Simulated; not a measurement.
# CuLiRb2Cl6, PBE: a self-consistent calculation at fixed positions

Program: an electronic-structure code (development build), plane waves with its own PAW datasets. The cell is a known structure type with other elements put in, at an estimated volume. It was generated, and needn't be a real material.

## Input

Lengths are in Å, energies in eV and positions fractional. Keys for the starting density, mixing and convergence are left out.

```yaml
crystal:
  lattice:
    - [0.0, 4.76501509, 4.76501509]
    - [4.76501509, 0.0, 4.76501509]
    - [4.76501509, 4.76501509, 0.0]
  atoms:
    - { symbol: Cu, position: [0.0, 0.0, 0.0], spin: -0.56 }
    - { symbol: Li, position: [0.5, 0.5, 0.5] }
    - { symbol: Rb, position: [0.25, 0.25, 0.25] }
    - { symbol: Rb, position: [0.75, 0.75, 0.75] }
    - { symbol: Cl, position: [0.759180711, 0.240819289, 0.240819289] }
    - { symbol: Cl, position: [0.240819289, 0.759180711, 0.759180711] }
    - { symbol: Cl, position: [0.240819289, 0.759180711, 0.240819289] }
    - { symbol: Cl, position: [0.759180711, 0.240819289, 0.759180711] }
    - { symbol: Cl, position: [0.240819289, 0.240819289, 0.759180711] }
    - { symbol: Cl, position: [0.759180711, 0.759180711, 0.240819289] }
kpoints:
  mp_grid: { grid: [3, 3, 3], shift: [0.0, 0.0, 0.0] }
magnetization:
  spin_polarized: true
scf:
  occupations: { method: fermi_dirac, width: 0.0354 }
hamiltonian:
  pseudopotentials: { kind: paw }
  xc: pbe
basis:
  ecutwfc: 420
```

## Result

- Free energy: -19853.7842 eV per cell, -1985.3784 eV per atom (its zero depends on the PAW datasets)
- Valence electrons: 82
- Spin: collinear
- Total spin moment of the cell: about -0.7 μB

Electrons near each atom are the smooth valence density's integral over a sphere (radii in Å: Cu 1.40, Li 1.40, Rb 1.40, Cl 1.28). The spheres may overlap, only waves up to 11 Å⁻¹ are summed, and the values aren't ionic charges. The spin moments are the program's own, from other spheres that don't overlap.

| Atom | Electrons | Spin moment, μB |
|---|---|---|
| Cu 1 | 18.83 | -0.28 |
| Li 2 | 2.83 | -0.01 |
| Rb 3 | 7.45 | 0.00 |
| Rb 4 | 7.45 | 0.00 |
| Cl 5 | 6.24 | -0.05 |
| Cl 6 | 6.24 | -0.05 |
| Cl 7 | 6.24 | -0.05 |
| Cl 8 | 6.24 | -0.05 |
| Cl 9 | 6.24 | -0.05 |
| Cl 10 | 6.24 | -0.05 |

Long-wave Fourier components of the smooth valence density, as its integral over the cell times exp(-iG·r), in electrons:

| h k l | d, Å | Re | Im |
|---|---|---|---|
| 0 0 1 | 5.502 | 16.8 | 0.00 |
| 0 1 0 | 5.502 | 16.8 | 0.00 |
| 1 0 0 | 5.502 | 16.8 | 0.00 |
| 1 1 1 | 5.502 | 16.8 | 0.00 |
| 0 1 1 | 4.765 | 17.0 | 0.00 |
| 1 0 1 | 4.765 | 17.0 | 0.00 |
| 1 1 0 | 4.765 | 17.0 | 0.00 |
| 0 1 -1 | 3.369 | 18.4 | 0.00 |
| 1 0 -1 | 3.369 | 18.4 | 0.00 |
| 1 1 2 | 3.369 | 18.4 | 0.00 |
| 1 -1 0 | 3.369 | 18.4 | 0.00 |
| 1 2 1 | 3.369 | 18.4 | 0.00 |
| 2 1 1 | 3.369 | 18.4 | 0.00 |
| 0 1 2 | 2.873 | 12.0 | 0.00 |

This state isn't known to be the ground state.
